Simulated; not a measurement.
# Na5SCoO2, LDA +U: a self-consistent calculation at fixed positions

Program: an electronic-structure code (development build), plane waves with its own PAW datasets. The cell is strained, with displaced atoms. It was generated, and needn't be a real material.

## Input

Lengths are in Å, energies in eV and positions fractional. Keys for the starting density, mixing and convergence are left out.

```yaml
crystal:
  lattice:
    - [4.659016, -0.099606, 0.008713]
    - [-0.099606, 4.719626, -0.051216]
    - [0.015266, -0.089734, 8.051931]
  atoms:
    - { symbol: Na, position: [0.028634, 0.999303, 0.50567] }
    - { symbol: S, position: [0.491057, 0.4863, 0.50621] }
    - { symbol: Na, position: [0.02257, 0.517838, 0.255476] }
    - { symbol: Na, position: [0.504881, 0.998023, 0.247613] }
    - { symbol: Na, position: [0.996395, 0.500704, 0.753169] }
    - { symbol: Na, position: [0.489141, 0.988631, 0.753893] }
    - { symbol: Co, position: [0.010077, 0.991708, 0.998831] }
    - { symbol: O, position: [0.003804, 0.988372, 0.217526] }
    - { symbol: O, position: [0.005195, 0.019093, 0.777337] }
kpoints:
  mp_grid: { grid: [4, 4, 3], shift: [0.5, 0.5, 0.5] }
magnetization:
  spin_polarized: true
scf:
  occupations: { method: fermi_dirac, width: 0.1017 }
hamiltonian:
  pseudopotentials: { kind: paw }
  xc: lda
  hubbard:
    projectors: atomic
    sites: [{ species: Co, l: d, u_eff: 5.65 }]
    double_counting: amf
basis:
  ecutwfc: 420
```

## Result

- Free energy: -14382.3490 eV per cell, -1598.0388 eV per atom (its zero depends on the PAW datasets)
- Energy extrapolated to zero smearing: -14382.3490 eV per cell
- Valence electrons: 80
- k-points at the start of the run: 24
- Spin: collinear, with every site's spin moment under 0.01 μB

Electrons near each atom are the smooth valence density's integral over a sphere (radii in Å: Na 1.40, S 1.32, Co 1.39, O 0.95). The spheres may overlap, only waves up to 11 Å⁻¹ are summed, and the values aren't ionic charges.

| Atom | Electrons |
|---|---|
| Na 1 | 8.39 |
| S 2 | 5.18 |
| Na 3 | 8.35 |
| Na 4 | 8.35 |
| Na 5 | 8.35 |
| Na 6 | 8.37 |
| Co 7 | 17.20 |
| O 8 | 5.66 |
| O 9 | 5.65 |

Eigenvalues of the Hubbard occupation matrices (spin up; spin down):

- Co 7 3d: 0.09 0.80 0.99 0.99 1.00; 0.09 0.80 0.99 0.99 1.00

Long-wave Fourier components of the smooth valence density, as its integral over the cell times exp(-iG·r), in electrons:

| h k l | d, Å | Re | Im |
|---|---|---|---|
| 0 0 1 | 8.050 | 4.53 | 0.69 |
| 0 1 0 | 4.716 | 29.0 | 1.69 |
| 1 0 0 | 4.656 | 28.8 | -4.08 |
| 0 1 -1 | 4.108 | 11.9 | 0.87 |
| 1 0 1 | 4.036 | 12.1 | 0.96 |
| 0 1 1 | 4.031 | 14.5 | 1.17 |
| 0 0 2 | 4.025 | -13.9 | -0.01 |
| 1 0 -1 | 4.025 | 12.8 | 0.30 |
| 1 -1 0 | 3.386 | 5.05 | -2.61 |
| 1 1 0 | 3.245 | 4.94 | -0.63 |
| 1 -1 1 | 3.141 | 4.52 | 0.28 |
| 1 -1 -1 | 3.101 | 4.79 | -0.65 |
| 0 1 -2 | 3.095 | 7.72 | 0.30 |
| 1 0 2 | 3.050 | 7.92 | -0.63 |

This state isn't known to be the ground state.
